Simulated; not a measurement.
# Ag6S6, a composed functional: a self-consistent calculation at fixed positions

Program: an electronic-structure code (development build), plane waves with its own PAW datasets. The cell is a known structure type with other elements put in, at an estimated volume. It was generated, and needn't be a real material.

## Input

Lengths are in Å, energies in eV and positions fractional. Keys for the starting density, mixing and convergence are left out.

```yaml
crystal:
  lattice:
    - [3.993632, 0.0, 0.0]
    - [-1.996816, 3.458588, 0.0]
    - [0.0, 0.0, 17.212313]
  atoms:
    - { symbol: Ag, position: [0.33333, 0.66667, 0.75] }
    - { symbol: Ag, position: [0.66666, 0.33333, 0.25] }
    - { symbol: Ag, position: [0.33333, 0.66667, 0.1072] }
    - { symbol: Ag, position: [0.66666, 0.33333, 0.6072] }
    - { symbol: Ag, position: [0.33333, 0.66667, 0.3928] }
    - { symbol: Ag, position: [0.66667, 0.33334, 0.8928] }
    - { symbol: S, position: [0.33333, 0.66667, 0.25] }
    - { symbol: S, position: [0.66666, 0.33333, 0.75] }
    - { symbol: S, position: [0.0, 0.0, 0.0611] }
    - { symbol: S, position: [0.0, 0.0, 0.5611] }
    - { symbol: S, position: [0.0, 0.0, 0.4389] }
    - { symbol: S, position: [0.0, 0.0, 0.9389] }
kpoints:
  mp_grid: { grid: [5, 5, 1], shift: [0.0, 0.0, 0.0] }
magnetization:
  spin_polarized: false
scf:
  occupations: { method: fermi_dirac }
  lower_state_search: "off"
hamiltonian:
  pseudopotentials: { kind: paw }
  xc: { exchange: { slater: 0.11, rpbe: 0.89 }, correlation: vwn5 }
basis:
  ecutwfc: 420
```

## Result

- Free energy: -51284.2948 eV per cell, -4273.6912 eV per atom (its zero depends on the PAW datasets)
- Energy extrapolated to zero smearing: -51284.2449 eV per cell
- Valence electrons: 150
- k-points at the start of the run: 5
- Spin: not polarised

Electrons near each atom are the smooth valence density's integral over a sphere (radii in Å: Ag 1.40, S 1.32). The spheres may overlap, only waves up to 11 Å⁻¹ are summed, and the values aren't ionic charges.

| Atom | Electrons |
|---|---|
| Ag 1 | 18.37 |
| Ag 2 | 18.37 |
| Ag 3 | 18.23 |
| Ag 4 | 18.23 |
| Ag 5 | 18.23 |
| Ag 6 | 18.23 |
| S 7 | 5.73 |
| S 8 | 5.73 |
| S 9 | 5.54 |
| S 10 | 5.54 |
| S 11 | 5.54 |
| S 12 | 5.54 |

Long-wave Fourier components of the smooth valence density, as its integral over the cell times exp(-iG·r), in electrons:

| h k l | d, Å | Re | Im |
|---|---|---|---|
| 0 0 2 | 8.606 | -15.3 | 0.00 |
| 0 0 4 | 4.303 | -16.0 | 0.00 |
| 0 1 0 | 3.459 | -32.2 | 0.00 |
| 1 0 0 | 3.459 | -32.2 | 0.00 |
| 1 -1 0 | 3.459 | -32.2 | 0.00 |
| 0 1 1 | 3.391 | 11.4 | 0.00 |
| 0 1 -1 | 3.391 | -11.4 | 0.00 |
| 1 0 1 | 3.391 | -11.4 | 0.00 |
| 1 0 -1 | 3.391 | 11.4 | 0.00 |
| 1 -1 1 | 3.391 | 11.4 | 0.00 |
| 1 -1 -1 | 3.391 | -11.4 | 0.00 |
| 0 1 2 | 3.209 | 18.6 | 0.00 |
| 0 1 -2 | 3.209 | 18.6 | 0.00 |
| 1 0 2 | 3.209 | 18.6 | 0.00 |

This state isn't known to be the ground state.
